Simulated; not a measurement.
# GeCl2NH3, a composed functional: a self-consistent calculation at fixed positions

Program: an electronic-structure code (development build), plane waves with its own PAW datasets. The system is an isolated atom, molecule or cluster in a periodic box.

## Input

Lengths are in Å, energies in eV and positions fractional. Keys for the starting density, mixing and convergence are left out.

```yaml
crystal:
  lattice:
    - [10.715256, 0.0, 0.0]
    - [0.0, 11.139304, 0.0]
    - [0.0, 0.0, 11.052637]
  atoms:
    - { symbol: Ge, position: [0.542617069, 0.514452404, 0.550512571] }
    - { symbol: Cl, position: [0.552647987, 0.34997306, 0.647282686] }
    - { symbol: Cl, position: [0.636177042, 0.65002694, 0.615143884] }
    - { symbol: "N", position: [0.457772522, 0.512575584, 0.42406199] }
    - { symbol: H, position: [0.363822958, 0.536307186, 0.433295966] }
    - { symbol: H, position: [0.493149309, 0.571365152, 0.352717314] }
    - { symbol: H, position: [0.452844158, 0.436669815, 0.372223893] }
kpoints:
  mp_grid: { grid: [1, 1, 1], shift: [0.0, 0.0, 0.0] }
magnetization:
  spin_polarized: true
scf:
  occupations: { method: methfessel_paxton, width: 0.0273 }
hamiltonian:
  pseudopotentials: { kind: paw }
  xc: { exchange: { b88: 0.34, pbe: 0.66 }, correlation: lyp }
total_charge: 1
basis:
  ecutwfc: 420
```

## Result

- Free energy: -6889.1052 eV per cell, -984.1579 eV per atom (its zero depends on the PAW datasets)
- Energy extrapolated to zero smearing: -6889.1052 eV per cell
- Valence electrons: 35
- k-points at the start of the run: 1
- Spin: collinear
- Total spin moment of the cell: about 1.0 μB

Electrons near each atom are the smooth valence density's integral over a sphere (radii in Å: Ge 1.40, Cl 1.28, N 1.02, H 0.66). The spheres may overlap, only waves up to 11 Å⁻¹ are summed, and the values aren't ionic charges. The spin moments are the program's own, from other spheres that don't overlap.

| Atom | Electrons | Spin moment, μB |
|---|---|---|
| Ge 1 | 14.24 | 0.08 |
| Cl 2 | 6.16 | 0.05 |
| Cl 3 | 6.33 | 0.06 |
| N 4 | 5.63 | -0.01 |
| H 5 | 0.89 | 0.02 |
| H 6 | 0.80 | 0.01 |
| H 7 | 0.92 | 0.01 |

Long-wave Fourier components of the smooth valence density, as its integral over the cell times exp(-iG·r), in electrons:

| h k l | d, Å | Re | Im |
|---|---|---|---|
| 0 1 0 | 11.139 | -28.0 | 1.73 |
| 0 0 1 | 11.053 | -27.6 | 10.2 |
| 1 0 0 | 10.715 | -30.0 | 8.50 |
| 0 1 1 | 7.846 | 23.5 | -8.29 |
| 0 1 -1 | 7.846 | 22.2 | 3.72 |
| 1 1 0 | 7.722 | 22.3 | -5.53 |
| 1 -1 0 | 7.722 | 26.9 | -5.22 |
| 1 0 1 | 7.693 | 17.1 | -14.2 |
| 1 0 -1 | 7.693 | 30.5 | 1.75 |
| 1 1 1 | 6.330 | -15.2 | 8.67 |
| 1 1 -1 | 6.330 | -21.5 | 1.63 |
| 1 -1 1 | 6.330 | -16.1 | 9.11 |
| 1 -1 -1 | 6.330 | -28.2 | -2.99 |
| 0 2 0 | 5.570 | 14.5 | -3.17 |

This state isn't known to be the ground state.
